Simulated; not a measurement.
# TlBr, r2SCAN: a self-consistent calculation at fixed positions

Program: an electronic-structure code (development build), plane waves with its own PAW datasets. The cell is a known structure type with other elements put in, at an estimated volume. It was generated, and needn't be a real material.

## Input

Lengths are in Å, energies in eV and positions fractional. Keys for the starting density, mixing and convergence are left out.

```yaml
crystal:
  lattice:
    - [4.006004, 0.0, 0.0]
    - [0.0, 4.006004, 0.0]
    - [0.0, 0.0, 4.006004]
  atoms:
    - { symbol: Tl, position: [0.0, 0.0, 0.0] }
    - { symbol: Br, position: [0.5, 0.5, 0.5] }
kpoints:
  mp_grid: { grid: [5, 5, 5], shift: [0.0, 0.0, 0.0] }
magnetization:
  spin_polarized: false
scf:
  occupations: { method: tetrahedron }
  lower_state_search: "off"
hamiltonian:
  pseudopotentials: { kind: paw }
  xc: r2scan
basis:
  ecutwfc: 500
```

## Result

- Free energy: -14253.3856 eV per cell, -7126.6928 eV per atom (its zero depends on the PAW datasets)
- Valence electrons: 20
- k-points at the start of the run: 10
- Spin: not polarised

Electrons near each atom are the smooth valence density's integral over a sphere (radii in Å: Tl 1.40, Br 1.40). The spheres may overlap, only waves up to 11 Å⁻¹ are summed, and the values aren't ionic charges.

| Atom | Electrons |
|---|---|
| Tl 1 | 11.12 |
| Br 2 | 6.06 |

Long-wave Fourier components of the smooth valence density, as its integral over the cell times exp(-iG·r), in electrons:

| h k l | d, Å | Re | Im |
|---|---|---|---|
| 0 0 1 | 4.006 | 4.45 | 0.00 |
| 0 1 0 | 4.006 | 4.45 | 0.00 |
| 1 0 0 | 4.006 | 4.45 | 0.00 |
| 0 1 1 | 2.833 | 9.08 | 0.00 |
| 0 1 -1 | 2.833 | 9.08 | 0.00 |
| 1 0 1 | 2.833 | 9.08 | 0.00 |
| 1 0 -1 | 2.833 | 9.08 | 0.00 |
| 1 1 0 | 2.833 | 9.08 | 0.00 |
| 1 -1 0 | 2.833 | 9.08 | 0.00 |
| 1 1 1 | 2.313 | 3.59 | 0.00 |
| 1 1 -1 | 2.313 | 3.59 | 0.00 |
| 1 -1 1 | 2.313 | 3.59 | 0.00 |
| 1 -1 -1 | 2.313 | 3.59 | 0.00 |
| 0 0 2 | 2.003 | 4.61 | 0.00 |

This state isn't known to be the ground state.
